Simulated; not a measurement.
# Al3IrPd2, revPBE: a self-consistent calculation at fixed positions

Program: an electronic-structure code (development build), plane waves with its own PAW datasets. The cell is a known structure type with other elements put in, then strained and with its atoms displaced. It was generated, and needn't be a real material.

## Input

Lengths are in Å, energies in eV and positions fractional. Keys for the starting density, mixing and convergence are left out.

```yaml
crystal:
  lattice:
    - [4.904931, -0.071239, -0.087579]
    - [-2.51416, 4.37147, 0.03938]
    - [-0.067673, -0.003935, 3.834678]
  atoms:
    - { symbol: Al, position: [0.506875, 0.992166, 0.460928] }
    - { symbol: Al, position: [0.499212, 0.490481, 0.510082] }
    - { symbol: Al, position: [0.958157, 0.470175, 0.497571] }
    - { symbol: Ir, position: [0.031008, 0.010249, 0.014761] }
    - { symbol: Pd, position: [0.348735, 0.664449, 0.993744] }
    - { symbol: Pd, position: [0.698266, 0.356028, 0.980871] }
kpoints:
  mp_grid: { grid: [4, 4, 5], shift: [0.5, 0.5, 0.0] }
magnetization:
  spin_polarized: false
scf:
  occupations: { method: gaussian, width: 0.2629 }
  lower_state_search: "off"
hamiltonian:
  pseudopotentials: { kind: paw }
  xc: revpbe
basis:
  ecutwfc: 420
```

## Result

- Free energy: -27519.2678 eV per cell, -4586.5446 eV per atom (its zero depends on the PAW datasets)
- Energy extrapolated to zero smearing: -27519.2141 eV per cell
- Valence electrons: 62
- k-points at the start of the run: 40
- Spin: not polarised

Electrons near each atom are the smooth valence density's integral over a sphere (radii in Å: Al 1.40, Ir 1.40, Pd 1.40). The spheres may overlap, only waves up to 11 Å⁻¹ are summed, and the values aren't ionic charges.

| Atom | Electrons |
|---|---|
| Al 1 | 2.90 |
| Al 2 | 3.02 |
| Al 3 | 3.25 |
| Ir 4 | 15.75 |
| Pd 5 | 17.90 |
| Pd 6 | 18.07 |

Long-wave Fourier components of the smooth valence density, as its integral over the cell times exp(-iG·r), in electrons:

| h k l | d, Å | Re | Im |
|---|---|---|---|
| 0 1 0 | 4.335 | -4.69 | -0.08 |
| 1 -1 0 | 4.320 | -2.16 | -0.63 |
| 1 0 0 | 4.215 | -1.62 | -0.15 |
| 0 0 1 | 3.833 | 36.0 | 0.82 |
| 1 -1 -1 | 2.911 | -1.40 | 1.43 |
| 1 0 -1 | 2.882 | 0.76 | 0.90 |
| 0 1 -1 | 2.875 | -3.37 | 2.50 |
| 0 1 1 | 2.867 | -2.10 | -1.73 |
| 1 -1 1 | 2.825 | -0.22 | -1.86 |
| 1 0 1 | 2.792 | -1.53 | -2.00 |
| 1 -2 0 | 2.521 | 27.8 | -0.90 |
| 1 1 0 | 2.458 | 26.4 | -6.19 |
| 2 -1 0 | 2.451 | 26.2 | -7.06 |
| 0 2 0 | 2.167 | 0.45 | -0.07 |

This state isn't known to be the ground state.
